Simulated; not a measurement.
# Na2Te, r2SCAN: a self-consistent calculation at fixed positions

Program: an electronic-structure code (development build), plane waves with its own PAW datasets. The cell matches entry 1538741 of the Crystallography Open Database, at 0.980 times its volume per atom.

## Input

Lengths are in Å, energies in eV and positions fractional. Keys for the starting density, mixing and convergence are left out.

```yaml
crystal:
  lattice:
    - [0.0, 3.641186, 3.641186]
    - [3.641186, 0.0, 3.641186]
    - [3.641186, 3.641186, 0.0]
  atoms:
    - { symbol: Na, position: [0.25, 0.25, 0.25] }
    - { symbol: Na, position: [0.75, 0.75, 0.75] }
    - { symbol: Te, position: [0.0, 0.0, 0.0] }
kpoints:
  mp_grid: { grid: [4, 4, 4], shift: [0.0, 0.0, 0.0] }
magnetization:
  spin_polarized: false
scf:
  occupations: { method: gaussian, width: 0.1589 }
  lower_state_search: "off"
hamiltonian:
  pseudopotentials: { kind: paw }
  xc: r2scan
basis:
  ecutwfc: 500
```

## Result

- Free energy: -9975.4298 eV per cell, -3325.1433 eV per atom (its zero depends on the PAW datasets)
- Energy extrapolated to zero smearing: -9975.4298 eV per cell
- Valence electrons: 34
- k-points at the start of the run: 8
- Spin: not polarised

Electrons near each atom are the smooth valence density's integral over a sphere (radii in Å: Na 1.40, Te 1.40). The spheres may overlap, only waves up to 11 Å⁻¹ are summed, and the values aren't ionic charges.

| Atom | Electrons |
|---|---|
| Na 1 | 8.23 |
| Na 2 | 8.23 |
| Te 3 | 14.21 |

Long-wave Fourier components of the smooth valence density, as its integral over the cell times exp(-iG·r), in electrons:

| h k l | d, Å | Re | Im |
|---|---|---|---|
| 1 1 1 | 4.205 | 12.1 | 0.00 |
| 0 1 0 | 4.205 | 12.1 | 0.00 |
| 1 0 0 | 4.205 | 12.1 | 0.00 |
| 0 0 1 | 4.205 | 12.1 | 0.00 |
| 0 1 1 | 3.641 | -3.23 | 0.00 |
| 1 0 1 | 3.641 | -3.23 | 0.00 |
| 1 1 0 | 3.641 | -3.23 | 0.00 |
| 0 1 -1 | 2.575 | 20.5 | 0.00 |
| 1 0 -1 | 2.575 | 20.5 | 0.00 |
| 1 1 2 | 2.575 | 20.5 | 0.00 |
| 1 2 1 | 2.575 | 20.5 | 0.00 |
| 1 -1 0 | 2.575 | 20.5 | 0.00 |
| 2 1 1 | 2.575 | 20.5 | 0.00 |
| 0 1 2 | 2.196 | 6.63 | 0.00 |

This state isn't known to be the ground state.
